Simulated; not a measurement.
# Eu2Os3B5, PBE: a self-consistent calculation at fixed positions

Program: an electronic-structure code (development build), plane waves with its own PAW datasets. The cell is a slab in vacuum. It was generated, and needn't be a real material.

## Input

Lengths are in Å, energies in eV and positions fractional. Keys for the starting density, mixing and convergence are left out.

```yaml
crystal:
  lattice:
    - [4.034127, 0.0, 0.0]
    - [1.80652, -6.444576, 0.0]
    - [0.0, 0.0, 16.319116]
  atoms:
    - { symbol: Eu, position: [0.681044, 0.284573, 0.228398] }
    - { symbol: Eu, position: [0.409005, 0.811822, 0.268935] }
    - { symbol: Os, position: [0.66442, 0.402183, 0.044207] }
    - { symbol: Os, position: [0.037163, 0.616071, 0.133146] }
    - { symbol: B, position: [0.695771, 0.88475, 0.110966] }
    - { symbol: B, position: [0.567856, 0.149027, 0.067971] }
    - { symbol: Os, position: [0.128105, 0.034059, 0.094727] }
    - { symbol: B, position: [0.082183, 0.553851, 0.240001] }
    - { symbol: B, position: [0.16891, 0.310734, 0.083958] }
    - { symbol: B, position: [0.513248, 0.696117, 0.100354] }
kpoints:
  mp_grid: { grid: [5, 3, 1], shift: [0.5, 0.0, 0.0] }
magnetization:
  spin_polarized: false
scf:
  occupations: { method: fermi_dirac }
  lower_state_search: "off"
hamiltonian:
  pseudopotentials: { kind: paw }
  xc: pbe
basis:
  ecutwfc: 420
```

## Result

- Free energy: -52449.4288 eV per cell, -5244.9429 eV per atom (its zero depends on the PAW datasets)
- Energy extrapolated to zero smearing: -52448.5426 eV per cell
- Valence electrons: 97
- k-points at the start of the run: 8
- Spin: not polarised

Electrons near each atom are the smooth valence density's integral over a sphere (radii in Å: Eu 1.40, Os 1.40, B 1.15). The spheres may overlap, only waves up to 11 Å⁻¹ are summed, and the values aren't ionic charges.

| Atom | Electrons |
|---|---|
| Eu 1 | 14.81 |
| Eu 2 | 14.82 |
| Os 3 | 15.26 |
| Os 4 | 15.67 |
| B 5 | 3.44 |
| B 6 | 3.62 |
| Os 7 | 15.29 |
| B 8 | 3.32 |
| B 9 | 3.67 |
| B 10 | 3.39 |

Long-wave Fourier components of the smooth valence density, as its integral over the cell times exp(-iG·r), in electrons:

| h k l | d, Å | Re | Im |
|---|---|---|---|
| 0 0 1 | 16.319 | 48.9 | -66.8 |
| 0 0 2 | 8.160 | -11.8 | -46.6 |
| 0 1 0 | 6.445 | -6.69 | -1.99 |
| 0 1 1 | 5.994 | -2.76 | -5.44 |
| 0 1 -1 | 5.994 | -9.87 | -10.4 |
| 0 0 3 | 5.440 | -7.25 | -11.4 |
| 0 1 2 | 5.057 | -6.53 | -5.49 |
| 0 1 -2 | 5.057 | 1.36 | -14.2 |
| 0 1 3 | 4.157 | -2.87 | -3.40 |
| 0 1 -3 | 4.157 | 4.77 | -3.51 |
| 0 0 4 | 4.080 | 3.71 | -20.1 |
| 1 0 0 | 3.884 | -3.14 | 3.18 |
| 1 1 0 | 3.813 | 18.2 | -11.5 |
| 1 0 1 | 3.779 | 6.04 | 7.20 |

This state isn't known to be the ground state.
